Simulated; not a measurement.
# Np2Fe4, r2SCAN: a self-consistent calculation at fixed positions

Program: an electronic-structure code (development build), plane waves with its own PAW datasets. The cell matches entry 1522347 of the Crystallography Open Database, at 1.034 times its volume per atom.

## Input

Lengths are in Å, energies in eV and positions fractional. Keys for the starting density, mixing and convergence are left out.

```yaml
crystal:
  lattice:
    - [0.0, 3.611631, 3.611631]
    - [3.611631, 0.0, 3.611631]
    - [3.611631, 3.611631, 0.0]
  atoms:
    - { symbol: Np, position: [0.0, 0.0, 0.0] }
    - { symbol: Np, position: [0.25, 0.25, 0.25] }
    - { symbol: Fe, position: [0.625, 0.625, 0.625] }
    - { symbol: Fe, position: [0.125, 0.625, 0.625] }
    - { symbol: Fe, position: [0.625, 0.625, 0.125] }
    - { symbol: Fe, position: [0.625, 0.125, 0.625] }
kpoints:
  mp_grid: { grid: [4, 4, 4], shift: [0.0, 0.0, 0.0] }
magnetization:
  spin_polarized: false
scf:
  occupations: { method: fermi_dirac }
  lower_state_search: "off"
hamiltonian:
  pseudopotentials: { kind: paw }
  xc: r2scan
basis:
  ecutwfc: 500
```

## Result

- Free energy: -47082.8325 eV per cell, -7847.1387 eV per atom (its zero depends on the PAW datasets)
- Energy extrapolated to zero smearing: -47082.5466 eV per cell
- Valence electrons: 94
- k-points at the start of the run: 8
- Spin: not polarised

Electrons near each atom are the smooth valence density's integral over a sphere (radii in Å: Np 1.40, Fe 1.40). The spheres may overlap, only waves up to 11 Å⁻¹ are summed, and the values aren't ionic charges.

| Atom | Electrons |
|---|---|
| Np 1 | 12.20 |
| Np 2 | 12.20 |
| Fe 3 | 15.89 |
| Fe 4 | 15.89 |
| Fe 5 | 15.89 |
| Fe 6 | 15.89 |

Long-wave Fourier components of the smooth valence density, as the integral over the cell of the density times exp(-iG·r), in electrons:

| h k l | d, Å | Re | Im |
|---|---|---|---|
| 0 1 0 | 4.170 | -9.41 | 9.41 |
| 1 0 0 | 4.170 | -9.41 | 9.41 |
| 0 0 1 | 4.170 | -9.41 | 9.41 |
| 1 1 1 | 4.170 | -9.41 | -9.41 |
| 1 -1 0 | 2.554 | 9.69 | 0.00 |
| 0 1 -1 | 2.554 | 9.69 | 0.00 |
| 1 0 -1 | 2.554 | 9.69 | 0.00 |
| 1 2 1 | 2.554 | 9.69 | 0.00 |
| 2 1 1 | 2.554 | 9.69 | 0.00 |
| 1 1 2 | 2.554 | 9.69 | 0.00 |
| 0 2 1 | 2.178 | 16.3 | 16.3 |
| 1 1 -1 | 2.178 | 16.3 | -16.3 |
| 1 2 0 | 2.178 | 16.3 | 16.3 |
| 1 -1 1 | 2.178 | 16.3 | -16.3 |

This state isn't known to be the ground state. Spin polarisation was switched off, and a magnetic state may lie much lower.
